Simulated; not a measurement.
# ScB4Al8, a composed functional: a self-consistent calculation at fixed positions

Program: an electronic-structure code (development build), plane waves with its own PAW datasets. The cell is a known structure type with other elements put in, at an estimated volume. It was generated, and needn't be a real material.

## Input

Lengths are in Å, energies in eV and positions fractional. Keys for the starting density, mixing and convergence are left out.

```yaml
crystal:
  lattice:
    - [0.0, 0.0, 4.860192]
    - [4.211065, -4.211065, 2.430096]
    - [4.211065, 4.211065, -2.430096]
  atoms:
    - { symbol: Sc, position: [0.0, 0.0, 0.0] }
    - { symbol: B, position: [0.5, 0.0, 0.5] }
    - { symbol: B, position: [0.5, 0.5, 0.0] }
    - { symbol: B, position: [0.0, 0.0, 0.5] }
    - { symbol: B, position: [0.0, 0.5, 0.0] }
    - { symbol: Al, position: [0.5, 0.781, 0.781] }
    - { symbol: Al, position: [0.281, 0.219, 0.781] }
    - { symbol: Al, position: [0.5, 0.219, 0.219] }
    - { symbol: Al, position: [0.719, 0.781, 0.219] }
    - { symbol: Al, position: [0.0, 0.3378, 0.3378] }
    - { symbol: Al, position: [0.3378, 0.6622, 0.3378] }
    - { symbol: Al, position: [0.0, 0.6622, 0.6622] }
    - { symbol: Al, position: [0.6622, 0.3378, 0.6622] }
kpoints:
  mp_grid: { grid: [4, 3, 3], shift: [0.5, 0.0, 0.0] }
magnetization:
  spin_polarized: false
scf:
  occupations: { method: fermi_dirac, width: 0.0173 }
  lower_state_search: "off"
hamiltonian:
  pseudopotentials: { kind: paw }
  xc: { exchange: r2scan, correlation: pbesol }
basis:
  ecutwfc: 500
```

## Result

- Free energy: -7106.3072 eV per cell, -546.6390 eV per atom (its zero depends on the PAW datasets)
- Energy extrapolated to zero smearing: -7106.3053 eV per cell
- Valence electrons: 47
- k-points at the start of the run: 12
- Spin: not polarised

Electrons near each atom are the smooth valence density's integral over a sphere (radii in Å: Sc 1.40, B 1.15, Al 1.40). The spheres may overlap, only waves up to 11 Å⁻¹ are summed, and the values aren't ionic charges.

| Atom | Electrons |
|---|---|
| Sc 1 | 9.58 |
| B 2 | 2.58 |
| B 3 | 2.58 |
| B 4 | 2.58 |
| B 5 | 2.58 |
| Al 6 | 2.41 |
| Al 7 | 2.41 |
| Al 8 | 2.41 |
| Al 9 | 2.41 |
| Al 10 | 2.25 |
| Al 11 | 2.25 |
| Al 12 | 2.25 |
| Al 13 | 2.25 |

Long-wave Fourier components of the smooth valence density, as its integral over the cell times exp(-iG·r), in electrons:

| h k l | d, Å | Re | Im |
|---|---|---|---|
| 0 0 1 | 5.955 | 6.61 | 0.00 |
| 0 1 0 | 5.955 | 6.61 | 0.00 |
| 0 1 1 | 4.211 | 1.55 | 0.00 |
| 0 1 -1 | 4.211 | 1.53 | 0.00 |
| 1 0 0 | 4.210 | 6.09 | 0.00 |
| 1 0 -1 | 4.210 | 6.09 | 0.00 |
| 1 1 0 | 4.210 | 6.09 | 0.00 |
| 1 1 -1 | 4.210 | 6.09 | 0.00 |
| 0 0 2 | 2.978 | 8.93 | 0.00 |
| 0 2 0 | 2.978 | 8.93 | 0.00 |
| 1 0 1 | 2.977 | 6.05 | 0.00 |
| 1 0 -2 | 2.977 | 6.06 | 0.00 |
| 1 1 1 | 2.977 | 6.05 | 0.00 |
| 1 1 -2 | 2.977 | 6.05 | 0.00 |

This state isn't known to be the ground state.
